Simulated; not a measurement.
# RhGd, a composed functional: a self-consistent calculation at fixed positions

Program: an electronic-structure code (development build), plane waves with its own PAW datasets. The cell is a known structure type with other elements put in, then strained and with its atoms displaced. It was generated, and needn't be a real material.

## Input

Lengths are in Å, energies in eV and positions fractional. Keys for the starting density, mixing and convergence are left out.

```yaml
crystal:
  lattice:
    - [3.497199, 0.101588, 0.003509]
    - [0.101588, 3.454301, 0.068498]
    - [0.003509, 0.068498, 3.61681]
  atoms:
    - { symbol: Rh, position: [0.982955, 0.966379, 0.007487] }
    - { symbol: Gd, position: [0.536209, 0.498643, 0.540795] }
kpoints:
  mp_grid: { grid: [5, 5, 5], shift: [0.0, 0.0, 0.5] }
magnetization:
  spin_polarized: false
scf:
  occupations: { method: methfessel_paxton, width: 0.2885 }
hamiltonian:
  pseudopotentials: { kind: paw }
  xc: { exchange: r2scan, correlation: pbesol }
basis:
  ecutwfc: 500
```

## Result

- Free energy: -15773.7800 eV per cell, -7886.8900 eV per atom (its zero depends on the PAW datasets)
- Energy extrapolated to zero smearing: -15773.7822 eV per cell
- Valence electrons: 35
- k-points at the start of the run: 63
- Spin: not polarised

Electrons near each atom are the smooth valence density's integral over a sphere (radii in Å: Rh 1.40, Gd 1.40). The spheres may overlap, only waves up to 11 Å⁻¹ are summed, and the values aren't ionic charges.

| Atom | Electrons |
|---|---|
| Rh 1 | 16.22 |
| Gd 2 | 15.91 |

Long-wave Fourier components of the smooth valence density, as its integral over the cell times exp(-iG·r), in electrons:

| h k l | d, Å | Re | Im |
|---|---|---|---|
| 0 0 1 | 3.615 | 0.68 | 2.51 |
| 1 0 0 | 3.493 | 0.49 | 3.99 |
| 0 1 0 | 3.448 | -0.01 | 2.43 |
| 0 1 1 | 2.545 | 17.8 | -0.69 |
| 1 1 0 | 2.529 | 17.4 | 0.92 |
| 1 0 1 | 2.512 | 16.9 | -3.57 |
| 1 0 -1 | 2.511 | 17.8 | 1.65 |
| 0 1 -1 | 2.448 | 16.8 | 4.49 |
| 1 -1 0 | 2.385 | 16.6 | -2.84 |
| 1 1 1 | 2.100 | 0.52 | 5.19 |
| 1 1 -1 | 2.045 | -0.45 | 2.20 |
| 1 -1 -1 | 2.016 | -0.01 | -0.51 |
| 1 -1 1 | 1.967 | 0.68 | 2.08 |
| 0 0 2 | 1.807 | 10.4 | -3.24 |

This state isn't known to be the ground state.
